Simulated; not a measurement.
# YbFe, a composed functional: a self-consistent calculation at fixed positions

Program: an electronic-structure code (development build), plane waves with its own PAW datasets. The cell is a known structure type with other elements put in, at an estimated volume. It was generated, and needn't be a real material.

## Input

Lengths are in Å, energies in eV and positions fractional. Keys for the starting density, mixing and convergence are left out.

```yaml
crystal:
  lattice:
    - [0.0, 2.77336675, 2.77336675]
    - [2.77336675, 0.0, 2.77336675]
    - [2.77336675, 2.77336675, 0.0]
  atoms:
    - { symbol: Yb, position: [0.0, 0.0, 0.0], spin: 1.0 }
    - { symbol: Fe, position: [0.5, 0.5, 0.5], spin: 4.0 }
kpoints:
  mp_grid: { grid: [6, 6, 6], shift: [0, 0, 0] }
magnetization:
  spin_polarized: true
scf:
  occupations: { method: fermi_dirac, width: 0.0153 }
hamiltonian:
  pseudopotentials: { kind: paw }
  xc: { exchange: pbesol, correlation: pbesol, exx: { coeff: 0.449 } }
basis:
  ecutwfc: 420
```

## Result

- Free energy: -18192.4520 eV per cell, -9096.2260 eV per atom (its zero depends on the PAW datasets)
- Energy extrapolated to zero smearing: -18192.4519 eV per cell
- Valence electrons: 40
- k-points at the start of the run: 16
- Spin: collinear
- Total spin moment of the cell: about 3.2 μB

Electrons near each atom are the smooth valence density's integral over a sphere (radii in Å: Yb 1.40, Fe 1.40). The spheres may overlap, only waves up to 11 Å⁻¹ are summed, and the values aren't ionic charges. The spin moments are the program's own, from other spheres that don't overlap.

| Atom | Electrons | Spin moment, μB |
|---|---|---|
| Yb 1 | 21.88 | 0.81 |
| Fe 2 | 15.52 | 2.74 |

Long-wave Fourier components of the smooth valence density, as its integral over the cell times exp(-iG·r), in electrons:

| h k l | d, Å | Re | Im |
|---|---|---|---|
| 1 1 1 | 3.202 | 4.93 | 0.00 |
| 0 0 1 | 3.202 | 4.93 | 0.00 |
| 0 1 0 | 3.202 | 4.93 | 0.00 |
| 1 0 0 | 3.202 | 4.94 | 0.00 |
| 0 1 1 | 2.773 | 26.3 | 0.00 |
| 1 0 1 | 2.773 | 26.3 | 0.00 |
| 1 1 0 | 2.773 | 26.3 | 0.00 |
| 1 2 1 | 1.961 | 19.8 | 0.00 |
| 2 1 1 | 1.961 | 19.8 | 0.00 |
| 0 1 -1 | 1.961 | 19.8 | 0.00 |
| 1 0 -1 | 1.961 | 19.8 | 0.00 |
| 1 1 2 | 1.961 | 19.8 | 0.00 |
| 1 -1 0 | 1.961 | 19.8 | 0.00 |
| 0 2 1 | 1.672 | 2.40 | 0.00 |

This state isn't known to be the ground state.
